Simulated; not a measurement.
# Cd2C2O5, a composed functional: a self-consistent calculation at fixed positions

Program: an electronic-structure code (development build), plane waves with its own PAW datasets. The cell is a crystal's, with a point defect. It was generated, and needn't be a real material.

## Input

Lengths are in Å, energies in eV and positions fractional. Keys for the starting density, mixing and convergence are left out.

```yaml
crystal:
  lattice:
    - [2.01467, -4.626051, -0.040129]
    - [2.023977, -1.899941, -4.219651]
    - [4.302824, 1.940244, 4.232102]
  atoms:
    - { symbol: Cd, position: [0.004848, 0.968465, 0.022117] }
    - { symbol: Cd, position: [0.50758, 0.015284, 0.544565] }
    - { symbol: C, position: [0.730026, 0.499305, 0.762947] }
    - { symbol: C, position: [0.234695, 0.528382, 0.312991] }
    - { symbol: O, position: [0.229412, 0.518731, 0.746202] }
    - { symbol: O, position: [0.776069, 0.982747, 0.704378] }
    - { symbol: O, position: [0.781703, 0.455786, 0.285522] }
    - { symbol: O, position: [0.723247, 0.019875, 0.228428] }
    - { symbol: O, position: [0.256847, 0.975044, 0.241136] }
kpoints:
  mp_grid: { grid: [3, 3, 2], shift: [0, 0, 0] }
magnetization:
  spin_polarized: false
scf:
  occupations: { method: gaussian, width: 0.1853 }
hamiltonian:
  pseudopotentials: { kind: paw }
  xc:
    exchange: hjs_pbesol
    correlation: pbesol
    exx: { coeff: 0.281, omega: 0.286 }
basis:
  ecutwfc: 420
```

## Result

The hybrid ran on the mesh above. Its free energy and density were then corrected to a 4×5×3 mesh, by adding the change that a PBEsol run showed between the two meshes.

- Free energy: -19692.3793 eV per cell, -2188.0421 eV per atom (its zero depends on the PAW datasets)
- Valence electrons: 78
- k-points at the start of the run: 10
- Spin: not polarised

Electrons near each atom are the smooth valence density's integral over a sphere (radii in Å: Cd 1.40, C 1.06, O 0.95). The spheres may overlap, only waves up to 11 Å⁻¹ are summed, and the values aren't ionic charges.

| Atom | Electrons |
|---|---|
| Cd 1 | 19.92 |
| Cd 2 | 19.80 |
| C 3 | 2.68 |
| C 4 | 2.61 |
| O 5 | 5.59 |
| O 6 | 5.74 |
| O 7 | 5.43 |
| O 8 | 5.55 |
| O 9 | 5.50 |

Long-wave Fourier components of the smooth valence density, as its integral over the cell times exp(-iG·r), in electrons:

| h k l | d, Å | Re | Im |
|---|---|---|---|
| 0 0 1 | 5.636 | -2.34 | -2.97 |
| 1 1 0 | 4.239 | 1.52 | 10.2 |
| 1 0 0 | 4.207 | 1.38 | 5.33 |
| 0 1 -1 | 4.205 | 2.82 | 8.18 |
| 1 1 -1 | 3.909 | 39.9 | 5.92 |
| 0 1 0 | 3.859 | 30.4 | 1.97 |
| 1 0 1 | 3.846 | 29.0 | -7.30 |
| 1 0 -1 | 3.038 | 25.2 | 2.80 |
| 1 1 1 | 3.031 | 16.1 | -6.44 |
| 0 1 -2 | 3.030 | 22.6 | 19.3 |
| 0 0 2 | 2.818 | 0.36 | -11.1 |
| 1 1 -2 | 2.690 | -4.99 | -3.20 |
| 0 1 1 | 2.666 | 0.38 | 0.71 |
| 1 0 2 | 2.657 | 2.54 | 0.45 |

This state isn't known to be the ground state.
